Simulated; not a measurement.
# Sr8Fe4F3O12, r2SCAN: a self-consistent calculation at fixed positions

Program: an electronic-structure code (development build), plane waves with its own PAW datasets. The cell is a crystal's, with a point defect. It was generated, and needn't be a real material.

## Input

Lengths are in Å, energies in eV and positions fractional. Keys for the starting density, mixing and convergence are left out.

```yaml
crystal:
  lattice:
    - [7.477408, 0.099966, 0.063795]
    - [0.049983, 3.829282, -0.001633]
    - [3.847394, 0.044418, 13.144987]
  atoms:
    - { symbol: Sr, position: [0.070923, 0.247604, 0.116847] }
    - { symbol: Sr, position: [0.564668, 0.256119, 0.12234] }
    - { symbol: Sr, position: [0.428811, 0.725872, 0.881071] }
    - { symbol: Sr, position: [0.93269, 0.743356, 0.881116] }
    - { symbol: Sr, position: [0.423668, 0.24647, 0.399014] }
    - { symbol: Sr, position: [0.935944, 0.231339, 0.387065] }
    - { symbol: Sr, position: [0.079945, 0.772997, 0.603345] }
    - { symbol: Sr, position: [0.573544, 0.748218, 0.599982] }
    - { symbol: Fe, position: [0.241134, 0.753771, 0.271018], spin: 4.0 }
    - { symbol: Fe, position: [0.737308, 0.756139, 0.272638], spin: 4.0 }
    - { symbol: Fe, position: [0.265949, 0.253139, 0.727986], spin: 4.0 }
    - { symbol: Fe, position: [0.762224, 0.266606, 0.727929], spin: 4.0 }
    - { symbol: F, position: [0.340458, 0.76104, 0.065332] }
    - { symbol: F, position: [0.164055, 0.25712, 0.92787] }
    - { symbol: F, position: [0.661773, 0.249715, 0.930626] }
    - { symbol: O, position: [0.007738, 0.744787, 0.245214] }
    - { symbol: O, position: [0.507594, 0.742079, 0.241633] }
    - { symbol: O, position: [0.250154, 0.266558, 0.247691] }
    - { symbol: O, position: [0.74883, 0.26099, 0.24883] }
    - { symbol: O, position: [0.503814, 0.246505, 0.754002] }
    - { symbol: O, position: [0.998798, 0.246172, 0.752324] }
    - { symbol: O, position: [0.245183, 0.764167, 0.754778] }
    - { symbol: O, position: [0.749388, 0.758219, 0.752764] }
    - { symbol: O, position: [0.168008, 0.735593, 0.420102] }
    - { symbol: O, position: [0.666899, 0.759148, 0.420646] }
    - { symbol: O, position: [0.337302, 0.242517, 0.579846] }
    - { symbol: O, position: [0.834609, 0.243294, 0.577522] }
kpoints:
  mp_grid: { grid: [3, 5, 2], shift: [0.5, 0.0, 0.0] }
magnetization:
  spin_polarized: true
scf:
  occupations: { method: fermi_dirac }
hamiltonian:
  pseudopotentials: { kind: paw }
  xc: r2scan
basis:
  ecutwfc: 500
```

## Result

- Free energy: -55669.6398 eV per cell, -2061.8385 eV per atom (its zero depends on the PAW datasets)
- Energy extrapolated to zero smearing: -55669.6267 eV per cell
- Valence electrons: 237
- k-points at the start of the run: 16
- Spin: collinear

Electrons near each atom are the smooth valence density's integral over a sphere (radii in Å: Sr 1.40, Fe 1.40, F 0.96, O 0.95). The spheres may overlap, only waves up to 11 Å⁻¹ are summed, and the values aren't ionic charges. The spin moments are the program's own, from other spheres that don't overlap.

| Atom | Electrons | Spin moment, μB |
|---|---|---|
| Sr 1 | 8.09 | -0.03 |
| Sr 2 | 8.13 | -0.03 |
| Sr 3 | 8.11 | 0.00 |
| Sr 4 | 8.08 | -0.02 |
| Sr 5 | 8.13 | 0.00 |
| Sr 6 | 8.13 | 0.00 |
| Sr 7 | 8.12 | 0.00 |
| Sr 8 | 8.13 | 0.00 |
| Fe 9 | 16.40 | -3.61 |
| Fe 10 | 16.35 | 3.56 |
| Fe 11 | 16.29 | 3.65 |
| Fe 12 | 16.40 | -3.59 |
| F 13 | 6.73 | -0.01 |
| F 14 | 6.73 | 0.00 |
| F 15 | 6.72 | -0.02 |
| O 16 | 5.80 | -0.03 |
| O 17 | 5.80 | -0.01 |
| O 18 | 5.81 | -0.21 |
| O 19 | 5.79 | 0.19 |
| O 20 | 5.80 | 0.01 |
| O 21 | 5.79 | 0.00 |
| O 22 | 5.80 | 0.21 |
| O 23 | 5.78 | -0.21 |
| O 24 | 5.70 | -0.21 |
| O 25 | 5.70 | 0.19 |
| O 26 | 5.71 | 0.19 |
| O 27 | 5.67 | -0.21 |

Long-wave Fourier components of the smooth valence density, as its integral over the cell times exp(-iG·r), in electrons:

| h k l | d, Å | Re | Im |
|---|---|---|---|
| 0 0 1 | 13.112 | -11.9 | 2.60 |
| 1 0 1 | 7.221 | -5.23 | -3.81 |
| 1 0 0 | 7.157 | -4.33 | -6.82 |
| 0 0 2 | 6.556 | -66.0 | 5.49 |
| 1 0 2 | 5.729 | -6.89 | -0.80 |
| 1 0 -1 | 5.634 | -0.67 | -6.39 |
| 0 0 3 | 4.371 | 14.9 | 6.93 |
| 1 0 3 | 4.328 | -4.34 | 1.82 |
| 1 0 -2 | 4.260 | 1.16 | -7.35 |
| 0 1 0 | 3.828 | -0.33 | -6.08 |
| 2 0 1 | 3.737 | -2.14 | -5.95 |
| 0 1 -1 | 3.676 | -38.7 | -4.39 |
| 0 1 1 | 3.674 | 34.4 | -5.86 |
| 2 0 2 | 3.610 | 35.1 | -5.57 |

This state isn't known to be the ground state.
